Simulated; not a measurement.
# Pa4, r2SCAN: a self-consistent calculation at fixed positions

Program: an electronic-structure code (development build), plane waves with its own PAW datasets. The cell is a known structure type with other elements put in, at an estimated volume. It was generated, and needn't be a real material.

## Input

Lengths are in Å, energies in eV and positions fractional. Keys for the starting density, mixing and convergence are left out.

```yaml
crystal:
  lattice:
    - [1.671688, 2.895447, 0.0]
    - [-1.671688, 2.895447, 0.0]
    - [0.0, 0.0, 10.826998]
  atoms:
    - { symbol: Pa, position: [0.0, 0.0, 0.0] }
    - { symbol: Pa, position: [0.0, 0.0, 0.5] }
    - { symbol: Pa, position: [0.33333, 0.33334, 0.75] }
    - { symbol: Pa, position: [0.66666, 0.66667, 0.25] }
kpoints:
  mp_grid: { grid: [6, 6, 2], shift: [0.0, 0.0, 0.5] }
magnetization:
  spin_polarized: false
scf:
  occupations: { method: fermi_dirac, width: 0.0158 }
  lower_state_search: "off"
hamiltonian:
  pseudopotentials: { kind: paw }
  xc: r2scan
basis:
  ecutwfc: 500
```

## Result

- Free energy: -54629.9031 eV per cell, -13657.4758 eV per atom (its zero depends on the PAW datasets)
- Energy extrapolated to zero smearing: -54629.8984 eV per cell
- Valence electrons: 52
- k-points at the start of the run: 7
- Spin: not polarised

Electrons near each atom are the smooth valence density's integral over a sphere (radii in Å: Pa 1.40). The spheres may overlap, only waves up to 11 Å⁻¹ are summed, and the values aren't ionic charges.

| Atom | Electrons |
|---|---|
| Pa 1 | 9.90 |
| Pa 2 | 9.90 |
| Pa 3 | 9.90 |
| Pa 4 | 9.90 |

Long-wave Fourier components of the smooth valence density, as its integral over the cell times exp(-iG·r), in electrons:

| h k l | d, Å | Re | Im |
|---|---|---|---|
| 0 1 0 | 2.895 | 4.34 | 0.00 |
| 1 0 0 | 2.895 | 4.34 | 0.00 |
| 1 1 0 | 2.895 | 4.34 | 0.00 |
| 0 1 1 | 2.797 | 6.97 | 0.00 |
| 0 1 -1 | 2.797 | -6.97 | 0.00 |
| 1 0 1 | 2.797 | 6.97 | 0.00 |
| 1 0 -1 | 2.797 | -6.97 | 0.00 |
| 1 1 1 | 2.797 | -6.97 | 0.00 |
| 1 1 -1 | 2.797 | 6.97 | 0.00 |
| 0 0 4 | 2.707 | 14.8 | 0.00 |
| 0 1 2 | 2.553 | 9.76 | 0.00 |
| 0 1 -2 | 2.553 | 9.76 | 0.00 |
| 1 0 2 | 2.553 | 9.76 | 0.00 |
| 1 0 -2 | 2.553 | 9.76 | 0.00 |

This state isn't known to be the ground state.
